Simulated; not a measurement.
# OsScBa2O6, PBE +U with spin-orbit coupling: a self-consistent calculation at fixed positions

Program: an electronic-structure code (development build), plane waves with its own PAW datasets. The cell is a known structure type with other elements put in, at an estimated volume. It was generated, and needn't be a real material.

## Input

Lengths are in Å, energies in eV and positions fractional. Keys for the starting density, mixing and convergence are left out.

```yaml
crystal:
  lattice:
    - [0.0, 4.11551404, 4.11551404]
    - [4.11551404, 0.0, 4.11551404]
    - [4.11551404, 4.11551404, 0.0]
  atoms:
    - { symbol: Os, position: [0.0, 0.0, 0.0] }
    - { symbol: Sc, position: [0.5, 0.5, 0.5] }
    - { symbol: Ba, position: [0.25, 0.25, 0.25] }
    - { symbol: Ba, position: [0.75, 0.75, 0.75] }
    - { symbol: O, position: [0.757561993, 0.242438007, 0.242438007] }
    - { symbol: O, position: [0.242438007, 0.757561993, 0.757561993] }
    - { symbol: O, position: [0.242438007, 0.757561993, 0.242438007] }
    - { symbol: O, position: [0.757561993, 0.242438007, 0.757561993] }
    - { symbol: O, position: [0.242438007, 0.242438007, 0.757561993] }
    - { symbol: O, position: [0.757561993, 0.757561993, 0.242438007] }
kpoints:
  mp_grid: { grid: [4, 4, 4], shift: [0.0, 0.0, 0.0] }
magnetization:
  noncollinear: true
  spin_orbit: true
scf:
  occupations: { method: gaussian, width: 0.0138 }
hamiltonian:
  pseudopotentials: { kind: paw_fr }
  xc: pbe
  hubbard:
    projectors: all-electron-ortho-atomic
    sites: [{ species: Os, l: d, u: 2.22, j: 0.85 }]
basis:
  ecutwfc: 420
```

## Result

- Free energy: -28871.6793 eV per cell, -2887.1679 eV per atom (its zero depends on the PAW datasets)
- Energy extrapolated to zero smearing: -28871.6792 eV per cell
- Valence electrons: 83
- k-points at the start of the run: 8
- Spin: spinor wavefunctions, with every site's spin moment under 0.01 μB

Electrons near each atom are the smooth valence density's integral over a sphere (radii in Å: Os 1.40, Sc 1.40, Ba 1.40, O 0.95). The spheres may overlap, only waves up to 11 Å⁻¹ are summed, and the values aren't ionic charges.

| Atom | Electrons |
|---|---|
| Os 1 | 15.30 |
| Sc 2 | 10.01 |
| Ba 3 | 7.39 |
| Ba 4 | 7.39 |
| O 5 | 5.69 |
| O 6 | 5.69 |
| O 7 | 5.69 |
| O 8 | 5.69 |
| O 9 | 5.69 |
| O 10 | 5.69 |

Eigenvalues of the Hubbard occupation matrices (spin and orbital together):

- Os 1 5d: 0.42 0.42 0.42 0.42 0.42 0.42 0.85 0.85 0.85 0.85

Long-wave Fourier components of the smooth valence density, as its integral over the cell times exp(-iG·r), in electrons:

| h k l | d, Å | Re | Im |
|---|---|---|---|
| 0 0 1 | 4.752 | 5.39 | 0.00 |
| 0 1 0 | 4.752 | 5.39 | 0.00 |
| 1 0 0 | 4.752 | 5.39 | 0.00 |
| 1 1 1 | 4.752 | 5.39 | 0.00 |
| 0 1 1 | 4.115 | 18.8 | 0.00 |
| 1 0 1 | 4.115 | 18.8 | 0.00 |
| 1 1 0 | 4.115 | 18.8 | 0.00 |
| 0 1 -1 | 2.910 | 12.4 | 0.00 |
| 1 0 -1 | 2.910 | 12.4 | 0.00 |
| 1 1 2 | 2.910 | 12.4 | 0.00 |
| 1 2 1 | 2.910 | 12.4 | 0.00 |
| 1 -1 0 | 2.910 | 12.4 | 0.00 |
| 2 1 1 | 2.910 | 12.4 | 0.00 |
| 0 1 2 | 2.482 | 1.51 | 0.00 |

A later search on this cell and these settings reached a state 35 meV per atom lower, so the state above isn't the ground state.
